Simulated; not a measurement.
# Cr4O6, r2SCAN: a self-consistent calculation at fixed positions

Program: an electronic-structure code (development build), plane waves with its own PAW datasets. The cell is strained, with displaced atoms. It was generated, and needn't be a real material.

## Input

Lengths are in Å, energies in eV and positions fractional. Keys for the starting density, mixing and convergence are left out.

```yaml
crystal:
  lattice:
    - [5.34192319, -0.03231479, 0.0373993]
    - [3.03752664, 4.39564375, 0.02003812]
    - [3.08287668, 1.58914068, 4.06087452]
  atoms:
    - { symbol: Cr, position: [0.11030353, 0.10437715, 0.07535935] }
    - { symbol: Cr, position: [0.39820073, 0.39589076, 0.41323769] }
    - { symbol: Cr, position: [0.89542359, 0.90463361, 0.89024492] }
    - { symbol: Cr, position: [0.59731232, 0.64224649, 0.58293044] }
    - { symbol: O, position: [0.70476225, 0.79004351, 0.26589293] }
    - { symbol: O, position: [0.22832244, 0.71635306, 0.81918136] }
    - { symbol: O, position: [0.80424539, 0.25871077, 0.67584252] }
    - { symbol: O, position: [0.31465797, 0.1939377, 0.7579317] }
    - { symbol: O, position: [0.75129405, 0.31157808, 0.21107974] }
    - { symbol: O, position: [0.21326229, 0.74653879, 0.29347281] }
kpoints:
  mp_grid: { grid: [5, 5, 5], shift: [0.0, 0.0, 0.0] }
magnetization:
  spin_polarized: false
scf:
  occupations: { method: tetrahedron }
  lower_state_search: "off"
hamiltonian:
  pseudopotentials: { kind: paw }
  xc: r2scan
basis:
  ecutwfc: 500
```

## Result

- Free energy: -16912.7926 eV per cell, -1691.2793 eV per atom (its zero depends on the PAW datasets)
- Valence electrons: 92
- k-points at the start of the run: 63
- Spin: not polarised

Electrons near each atom are the smooth valence density's integral over a sphere (radii in Å: Cr 1.40, O 0.95). The spheres may overlap, only waves up to 11 Å⁻¹ are summed, and the values aren't ionic charges.

| Atom | Electrons |
|---|---|
| Cr 1 | 18.95 |
| Cr 2 | 18.98 |
| Cr 3 | 18.67 |
| Cr 4 | 18.66 |
| O 5 | 7.07 |
| O 6 | 6.57 |
| O 7 | 6.26 |
| O 8 | 7.06 |
| O 9 | 6.42 |
| O 10 | 6.44 |

Long-wave Fourier components of the smooth valence density, as its integral over the cell times exp(-iG·r), in electrons:

| h k l | d, Å | Re | Im |
|---|---|---|---|
| 1 1 1 | 4.519 | 0.03 | -1.15 |
| 0 1 0 | 4.101 | 1.81 | 1.75 |
| 1 0 0 | 4.083 | -0.47 | -0.45 |
| 0 0 1 | 4.040 | -1.23 | 1.07 |
| 1 0 1 | 3.645 | 23.8 | -1.16 |
| 0 1 1 | 3.625 | 21.7 | 2.28 |
| 1 1 0 | 3.573 | 17.7 | -1.43 |
| 1 2 1 | 2.658 | -36.3 | 4.75 |
| 2 1 1 | 2.656 | -36.0 | 1.50 |
| 1 1 2 | 2.652 | -33.5 | -1.73 |
| 1 -1 0 | 2.496 | 24.0 | 0.80 |
| 0 1 -1 | 2.459 | 23.9 | -4.44 |
| 1 0 -1 | 2.445 | 24.4 | -4.18 |
| 2 1 2 | 2.300 | 0.42 | -2.96 |

This state isn't known to be the ground state.
